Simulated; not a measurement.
# Li4H4Te2Au2Na2, r2SCAN: a self-consistent calculation at fixed positions

Program: an electronic-structure code (development build), plane waves with its own PAW datasets. The cell is a stack of two films. It was generated, and needn't be a real material.

## Input

Lengths are in Å, energies in eV and positions fractional. Keys for the starting density, mixing and convergence are left out.

```yaml
crystal:
  lattice:
    - [3.766817, 0.003806, -0.01841]
    - [1.886704, 3.250168, -0.026239]
    - [-0.094144, -0.10058, 19.132332]
  atoms:
    - { symbol: Li, position: [0.155643, 0.456574, 0.053361] }
    - { symbol: Li, position: [0.432795, 0.821323, 0.132268] }
    - { symbol: Li, position: [0.809446, 0.140216, 0.208577] }
    - { symbol: Li, position: [0.115269, 0.486345, 0.279058] }
    - { symbol: H, position: [0.43569, 0.803149, 0.021115] }
    - { symbol: H, position: [0.798935, 0.156752, 0.089331] }
    - { symbol: H, position: [0.120264, 0.482795, 0.164067] }
    - { symbol: H, position: [0.448326, 0.841052, 0.23601] }
    - { symbol: Te, position: [0.016178, 0.876409, 0.379916] }
    - { symbol: Te, position: [0.659869, 0.528549, 0.7139] }
    - { symbol: Au, position: [0.014666, 0.854929, 0.716708] }
    - { symbol: Au, position: [0.64646, 0.551989, 0.383078] }
    - { symbol: Na, position: [0.340598, 0.213613, 0.543501] }
    - { symbol: Na, position: [0.341441, 0.207335, 0.884043] }
kpoints:
  mp_grid: { grid: [6, 6, 1], shift: [0.0, 0.5, 0.5] }
magnetization:
  spin_polarized: false
scf:
  occupations: { method: fermi_dirac }
  lower_state_search: "off"
hamiltonian:
  pseudopotentials: { kind: paw }
  xc: r2scan
basis:
  ecutwfc: 500
```

## Result

- Free energy: -44166.6268 eV per cell, -3154.7591 eV per atom (its zero depends on the PAW datasets)
- Energy extrapolated to zero smearing: -44166.5871 eV per cell
- Valence electrons: 104
- k-points at the start of the run: 18
- Spin: not polarised

Electrons near each atom are the smooth valence density's integral over a sphere (radii in Å: Li 1.40, H 0.66, Te 1.40, Au 1.40, Na 1.40). The spheres may overlap, only waves up to 11 Å⁻¹ are summed, and the values aren't ionic charges.

| Atom | Electrons |
|---|---|
| Li 1 | 2.52 |
| Li 2 | 2.68 |
| Li 3 | 2.61 |
| Li 4 | 3.01 |
| H 5 | 0.58 |
| H 6 | 0.61 |
| H 7 | 0.63 |
| H 8 | 0.64 |
| Te 9 | 15.72 |
| Te 10 | 15.54 |
| Au 11 | 19.15 |
| Au 12 | 19.23 |
| Na 13 | 8.17 |
| Na 14 | 8.14 |

Long-wave Fourier components of the smooth valence density, as its integral over the cell times exp(-iG·r), in electrons:

| h k l | d, Å | Re | Im |
|---|---|---|---|
| 0 0 1 | 19.131 | -27.3 | 7.25 |
| 0 0 2 | 9.565 | -22.1 | 15.9 |
| 0 0 3 | 6.377 | 25.8 | -36.6 |
| 0 0 4 | 4.783 | -11.7 | 19.6 |
| 0 0 5 | 3.826 | -9.16 | 26.2 |
| 1 1 0 | 3.261 | 10.1 | -1.28 |
| 1 0 0 | 3.256 | 2.84 | 2.55 |
| 0 1 0 | 3.248 | -4.86 | 9.91 |
| 1 1 -1 | 3.222 | -5.04 | 4.51 |
| 1 0 -1 | 3.211 | -6.02 | -9.01 |
| 1 0 1 | 3.208 | 0.36 | -7.52 |
| 0 1 -1 | 3.208 | 1.63 | -11.6 |
| 1 1 1 | 3.208 | -15.2 | 1.60 |
| 0 1 1 | 3.197 | 6.05 | -5.26 |

This state isn't known to be the ground state.
